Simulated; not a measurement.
# Mn2As2Zn, PBEsol +U with spin-orbit coupling: a self-consistent calculation at fixed positions

Program: an electronic-structure code (development build), plane waves with its own PAW datasets. The cell is strained, with displaced atoms. It was generated, and needn't be a real material.

## Input

Lengths are in Å, energies in eV and positions fractional. Keys for the starting density, mixing and convergence are left out.

```yaml
crystal:
  lattice:
    - [4.250179, 0.017714, -0.011043]
    - [-2.109749, 3.564533, -0.015177]
    - [-0.017705, -0.03832, 6.875787]
  atoms:
    - { symbol: Mn, position: [0.247144, 0.63866, 0.390943], spin: 4.5, spin_axis: [-0.00257, -0.00557, 0.99998] }
    - { symbol: Mn, position: [0.652604, 0.300864, 0.621181], spin: -4.5, spin_axis: [-0.00257, -0.00557, 0.99998] }
    - { symbol: As, position: [0.345514, 0.662285, 0.787656] }
    - { symbol: As, position: [0.635858, 0.277077, 0.228634] }
    - { symbol: Zn, position: [0.043488, 0.021799, 0.994979] }
kpoints:
  mp_grid: { grid: [5, 5, 3], shift: [0.5, 0.5, 0.5] }
magnetization:
  noncollinear: true
  spin_orbit: true
scf:
  occupations: { method: fermi_dirac }
hamiltonian:
  pseudopotentials: { kind: paw_fr }
  xc: pbesol
  hubbard:
    projectors: all-electron-ortho-atomic
    sites: [{ species: Mn, l: d, u: 7.3, j: 0.88 }]
basis:
  ecutwfc: 420
```

## Result

- Free energy: -20640.4656 eV per cell, -4128.0931 eV per atom (its zero depends on the PAW datasets)
- Energy extrapolated to zero smearing: -20640.4539 eV per cell
- Valence electrons: 72
- k-points at the start of the run: 75
- Spin: spinor wavefunctions
- Total spin moment of the cell: about (0.0, 0.0, 0.0) μB

Electrons near each atom are the smooth valence density's integral over a sphere (radii in Å: Mn 1.40, As 1.40, Zn 1.40). The spheres may overlap, only waves up to 11 Å⁻¹ are summed, and the values aren't ionic charges. The spin moments are the program's own, under a smooth weight round each atom that overlaps its neighbours', so an atom can show some of a neighbour's spin and they needn't add up to the total.

| Atom | Electrons | Spin moment (x, y, z), μB |
|---|---|---|
| Mn 1 | 13.95 | -0.01, -0.02, 4.22 |
| Mn 2 | 13.94 | 0.01, 0.03, -4.23 |
| As 3 | 14.12 | 0.00, 0.00, -0.01 |
| As 4 | 14.13 | 0.00, 0.00, 0.01 |
| Zn 5 | 10.92 | 0.00, 0.00, 0.00 |

Eigenvalues of the Hubbard occupation matrices (spin and orbital together):

- Mn 1 3d: 0.03 0.04 0.05 0.06 0.08 0.98 0.99 0.99 0.99 1.00
- Mn 2 3d: 0.03 0.04 0.05 0.05 0.07 0.99 0.99 0.99 0.99 1.00

Long-wave Fourier components of the smooth valence density, as its integral over the cell times exp(-iG·r), in electrons:

| h k l | d, Å | Re | Im |
|---|---|---|---|
| 0 0 1 | 6.875 | -4.44 | 0.85 |
| 1 0 0 | 3.666 | -11.3 | -5.36 |
| 1 -1 0 | 3.639 | -18.2 | -1.64 |
| 0 1 0 | 3.573 | -9.45 | -4.81 |
| 0 0 2 | 3.438 | -8.66 | 2.46 |
| 1 0 -1 | 3.249 | 6.67 | 1.59 |
| 1 0 1 | 3.221 | 14.0 | -4.41 |
| 1 -1 1 | 3.218 | 10.5 | 4.53 |
| 1 -1 -1 | 3.215 | 25.0 | -2.58 |
| 0 1 -1 | 3.185 | 21.5 | 1.81 |
| 0 1 1 | 3.156 | 7.91 | -0.76 |
| 1 0 -2 | 2.521 | -4.52 | -8.58 |
| 1 -1 2 | 2.501 | -3.97 | -2.01 |
| 1 -1 -2 | 2.497 | 32.4 | 0.40 |

This state isn't known to be the ground state.
